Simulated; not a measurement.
# Ca2Ni2Ga4, PBE: a self-consistent calculation at fixed positions

Program: an electronic-structure code (development build), plane waves with its own PAW datasets. The cell is strained, with displaced atoms. It was generated, and needn't be a real material.

## Input

Lengths are in Å, energies in eV and positions fractional. Keys for the starting density, mixing and convergence are left out.

```yaml
crystal:
  lattice:
    - [3.936904, 0.007163, -0.027748]
    - [1.959304, -5.04886, 0.006672]
    - [0.047588, 0.027592, -6.868328]
  atoms:
    - { symbol: Ca, position: [0.433477, 0.120216, 0.253805] }
    - { symbol: Ca, position: [0.547047, 0.891885, 0.751661] }
    - { symbol: Ni, position: [0.283378, 0.436058, 0.751303] }
    - { symbol: Ni, position: [0.712985, 0.567228, 0.248284] }
    - { symbol: Ga, position: [0.142068, 0.686211, 0.439021] }
    - { symbol: Ga, position: [0.853545, 0.315761, 0.932903] }
    - { symbol: Ga, position: [0.85125, 0.315903, 0.557926] }
    - { symbol: Ga, position: [0.190856, 0.679725, 0.065011] }
kpoints:
  mp_grid: { grid: [5, 4, 3], shift: [0.5, 0.5, 0.5] }
magnetization:
  spin_polarized: false
scf:
  occupations: { method: fermi_dirac }
  lower_state_search: "off"
hamiltonian:
  pseudopotentials: { kind: paw }
  xc: pbe
basis:
  ecutwfc: 420
```

## Result

- Free energy: -30448.9791 eV per cell, -3806.1224 eV per atom (its zero depends on the PAW datasets)
- Energy extrapolated to zero smearing: -30448.9200 eV per cell
- Valence electrons: 108
- k-points at the start of the run: 30
- Spin: not polarised

Electrons near each atom are the smooth valence density's integral over a sphere (radii in Å: Ca 1.40, Ni 1.38, Ga 1.40). The spheres may overlap, only waves up to 11 Å⁻¹ are summed, and the values aren't ionic charges.

| Atom | Electrons |
|---|---|
| Ca 1 | 8.60 |
| Ca 2 | 8.61 |
| Ni 3 | 17.92 |
| Ni 4 | 17.93 |
| Ga 5 | 12.24 |
| Ga 6 | 12.26 |
| Ga 7 | 12.25 |
| Ga 8 | 12.27 |

Long-wave Fourier components of the smooth valence density, as its integral over the cell times exp(-iG·r), in electrons:

| h k l | d, Å | Re | Im |
|---|---|---|---|
| 0 0 1 | 6.868 | -0.18 | -0.07 |
| 0 1 0 | 5.052 | -36.2 | -0.22 |
| 0 1 -1 | 4.085 | -18.4 | -0.17 |
| 0 1 1 | 4.054 | 17.2 | 0.45 |
| 1 0 0 | 3.672 | 3.28 | -1.95 |
| 1 1 0 | 3.664 | 3.68 | -1.65 |
| 0 0 2 | 3.434 | -14.0 | 0.81 |
| 1 0 1 | 3.260 | 9.05 | -0.57 |
| 1 1 1 | 3.246 | -9.78 | -2.07 |
| 1 1 -1 | 3.219 | 13.1 | -0.78 |
| 1 0 -1 | 3.217 | -13.8 | -2.22 |
| 0 1 -2 | 2.851 | 5.06 | -0.45 |
| 0 1 2 | 2.829 | 7.38 | 0.37 |
| 1 -1 0 | 2.564 | -22.0 | 1.96 |

This state isn't known to be the ground state.
